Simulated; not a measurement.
# NSm, PBE +U: a self-consistent calculation at fixed positions

Program: an electronic-structure code (development build), plane waves with its own PAW datasets. The cell is a known structure type with other elements put in, then strained and with its atoms displaced. It was generated, and needn't be a real material.

## Input

Lengths are in Å, energies in eV and positions fractional. Keys for the starting density, mixing and convergence are left out.

```yaml
crystal:
  lattice:
    - [0.000437, 2.570766, 2.573496]
    - [2.571817, 0.001296, 2.572637]
    - [2.571828, 2.569919, 0.001285]
  atoms:
    - { symbol: "N", position: [0.027719, 0.987106, 0.019315] }
    - { symbol: Sm, position: [0.496144, 0.508671, 0.491311] }
kpoints:
  mp_grid: { grid: [6, 6, 6], shift: [0.0, 0.0, 0.0] }
magnetization:
  spin_polarized: true
scf:
  occupations: { method: fermi_dirac, width: 0.1131 }
hamiltonian:
  pseudopotentials: { kind: paw }
  xc: pbe
  hubbard:
    projectors: all-electron-ortho-atomic
    sites: [{ species: Sm, l: f, u_eff: 3.88 }]
basis:
  ecutwfc: 420
```

## Result

- Free energy: -8630.0559 eV per cell, -4315.0279 eV per atom (its zero depends on the PAW datasets)
- Energy extrapolated to zero smearing: -8630.0516 eV per cell
- Valence electrons: 21
- k-points at the start of the run: 112
- Spin: collinear
- Total spin moment of the cell: about 5.0 μB

Electrons near each atom are the smooth valence density's integral over a sphere (radii in Å: N 1.02, Sm 1.40). The spheres may overlap, only waves up to 11 Å⁻¹ are summed, and the values aren't ionic charges. The spin moments are the program's own, from other spheres that don't overlap.

| Atom | Electrons | Spin moment, μB |
|---|---|---|
| N 1 | 4.74 | -0.17 |
| Sm 2 | 13.66 | 4.95 |

Eigenvalues of the Hubbard occupation matrices (spin up; spin down):

- Sm 2 4f: 0.05 0.06 1.00 1.00 1.00 1.00 1.00; 0.00 0.00 0.01 0.01 0.01 0.01 0.01

Long-wave Fourier components of the smooth valence density, as the integral over the cell of the density times exp(-iG·r), in electrons:

| h k l | d, Å | Re | Im |
|---|---|---|---|
| 1 1 1 | 2.970 | -5.14 | -0.96 |
| 1 0 0 | 2.970 | -5.11 | -0.82 |
| 0 0 1 | 2.968 | -5.07 | -0.89 |
| 0 1 0 | 2.968 | -5.06 | 0.75 |
| 1 1 0 | 2.572 | 10.3 | -0.51 |
| 0 1 1 | 2.572 | 10.3 | -0.12 |
| 1 0 1 | 2.570 | 10.1 | -0.34 |
| 1 2 1 | 1.819 | 5.79 | -0.34 |
| 2 1 1 | 1.819 | 5.69 | -0.42 |
| 1 0 -1 | 1.819 | 5.80 | -0.21 |
| 1 1 2 | 1.818 | 5.69 | -0.21 |
| 1 -1 0 | 1.818 | 5.73 | -0.08 |
| 0 1 -1 | 1.817 | 5.75 | -0.12 |
| 2 2 1 | 1.552 | -1.83 | -0.30 |

This state isn't known to be the ground state. An open f shell has many self-consistent states, and a run often ends in a higher one.
